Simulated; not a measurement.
# K4P4BrNaIn2, PBE: a self-consistent calculation at fixed positions

Program: an electronic-structure code (development build), plane waves with its own PAW datasets. The cell is a crystal's, with a point defect. It was generated, and needn't be a real material.

## Input

Lengths are in Å, energies in eV and positions fractional. Keys for the starting density, mixing and convergence are left out.

```yaml
crystal:
  lattice:
    - [-0.019548, 0.074506, 6.354654]
    - [6.683189, 0.01374, -0.019612]
    - [3.36676, 7.230929, -3.103399]
  atoms:
    - { symbol: K, position: [0.811065, 0.463254, 0.632386] }
    - { symbol: K, position: [0.17461, 0.640115, 0.355342] }
    - { symbol: K, position: [0.645041, 0.013228, 0.381495] }
    - { symbol: K, position: [0.321455, 0.957767, 0.655845] }
    - { symbol: P, position: [0.598714, 0.569257, 0.217269] }
    - { symbol: P, position: [0.394766, 0.334377, 0.809172] }
    - { symbol: P, position: [0.852266, 0.810114, 0.81258] }
    - { symbol: P, position: [0.137786, 0.194778, 0.197478] }
    - { symbol: Br, position: [0.193213, 0.932198, 0.014923] }
    - { symbol: Na, position: [0.748876, 0.975184, 0.003917] }
    - { symbol: In, position: [0.757946, 0.482261, 0.01969] }
    - { symbol: In, position: [0.243001, 0.50722, 0.995678] }
kpoints:
  mp_grid: { grid: [3, 3, 3], shift: [0.0, 0.5, 0.5] }
magnetization:
  spin_polarized: false
scf:
  occupations: { method: cold, width: 0.2589 }
  lower_state_search: "off"
hamiltonian:
  pseudopotentials: { kind: paw }
  xc: pbe
basis:
  ecutwfc: 420
```

## Result

- Free energy: -24640.5621 eV per cell, -2053.3802 eV per atom (its zero depends on the PAW datasets)
- Energy extrapolated to zero smearing: -24640.5577 eV per cell
- Valence electrons: 98
- k-points at the start of the run: 14
- Spin: not polarised

Electrons near each atom are the smooth valence density's integral over a sphere (radii in Å: K 1.40, P 1.39, Br 1.40, Na 1.40, In 1.40). The spheres may overlap, only waves up to 11 Å⁻¹ are summed, and the values aren't ionic charges.

| Atom | Electrons |
|---|---|
| K 1 | 7.87 |
| K 2 | 7.89 |
| K 3 | 7.87 |
| K 4 | 7.86 |
| P 5 | 4.49 |
| P 6 | 4.29 |
| P 7 | 4.52 |
| P 8 | 4.49 |
| Br 9 | 6.14 |
| Na 10 | 8.44 |
| In 11 | 11.62 |
| In 12 | 11.62 |

Long-wave Fourier components of the smooth valence density, as its integral over the cell times exp(-iG·r), in electrons:

| h k l | d, Å | Re | Im |
|---|---|---|---|
| 0 0 1 | 7.260 | 22.7 | -1.41 |
| 0 1 1 | 6.081 | -9.29 | 0.59 |
| 0 1 0 | 6.061 | -9.27 | 6.29 |
| 1 0 0 | 5.871 | -0.22 | 2.35 |
| 1 0 -1 | 5.771 | 4.65 | 2.01 |
| 1 -1 -1 | 4.619 | 1.39 | 2.80 |
| 1 1 0 | 4.591 | -2.69 | 3.04 |
| 0 1 2 | 3.928 | -10.3 | 5.10 |
| 1 -1 0 | 3.922 | -8.16 | -1.98 |
| 1 1 1 | 3.915 | 9.76 | 1.78 |
| 0 1 -1 | 3.912 | -10.3 | -1.64 |
| 1 0 1 | 3.894 | 2.85 | 1.99 |
| 1 -1 -2 | 3.873 | 9.38 | 8.24 |
| 1 1 -1 | 3.846 | -2.63 | 8.49 |

This state isn't known to be the ground state.
